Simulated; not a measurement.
# C4, PBE: a self-consistent calculation at fixed positions

Program: an electronic-structure code (development build), plane waves with its own PAW datasets. The cell is strained, with displaced atoms. It was generated, and needn't be a real material.

## Input

Lengths are in Å, energies in eV and positions fractional. Keys for the starting density, mixing and convergence are left out.

```yaml
crystal:
  lattice:
    - [1.272304, 2.163202, -0.041263]
    - [-1.190642, 2.116055, -0.045546]
    - [0.007128, -0.083412, 3.968829]
  atoms:
    - { symbol: C, position: [0.329453, 0.324632, 0.98358] }
    - { symbol: C, position: [0.707388, 0.644318, 0.514983] }
    - { symbol: C, position: [0.341458, 0.350608, 0.379993] }
    - { symbol: C, position: [0.69515, 0.601637, 0.856164] }
kpoints:
  mp_grid: { grid: [8, 8, 5], shift: [0.5, 0.5, 0.5] }
magnetization:
  spin_polarized: false
scf:
  occupations: { method: fermi_dirac }
  lower_state_search: "off"
hamiltonian:
  pseudopotentials: { kind: paw }
  xc: pbe
basis:
  ecutwfc: 420
```

## Result

- Free energy: -1001.8103 eV per cell, -250.4526 eV per atom (its zero depends on the PAW datasets)
- Energy extrapolated to zero smearing: -1001.8103 eV per cell
- Valence electrons: 16
- k-points at the start of the run: 160
- Spin: not polarised

Electrons near each atom are the smooth valence density's integral over a sphere (radii in Å: C 1.06). The spheres may overlap, only waves up to 11 Å⁻¹ are summed, and the values aren't ionic charges.

| Atom | Electrons |
|---|---|
| C 1 | 4.83 |
| C 2 | 5.11 |
| C 3 | 4.79 |
| C 4 | 5.15 |

Long-wave Fourier components of the smooth valence density, as its integral over the cell times exp(-iG·r), in electrons:

| h k l | d, Å | Re | Im |
|---|---|---|---|
| 0 0 1 | 3.966 | -0.33 | 0.86 |
| 1 0 0 | 2.169 | -2.56 | 0.35 |
| 1 1 0 | 2.137 | -2.76 | -0.06 |
| 0 1 0 | 2.099 | -3.58 | -0.41 |
| 0 0 2 | 1.983 | 2.34 | 2.60 |
| 1 0 -1 | 1.917 | 1.58 | -0.80 |
| 1 1 -1 | 1.915 | -1.54 | 0.56 |
| 1 0 1 | 1.890 | -1.57 | -0.73 |
| 0 1 -1 | 1.874 | 1.27 | -0.41 |
| 1 1 1 | 1.850 | 1.66 | 0.26 |
| 0 1 1 | 1.837 | -0.98 | -1.16 |
| 1 1 -2 | 1.485 | -0.40 | 0.49 |
| 1 0 -2 | 1.476 | -0.49 | 0.34 |
| 0 1 -2 | 1.459 | -0.71 | 0.51 |

This state isn't known to be the ground state.
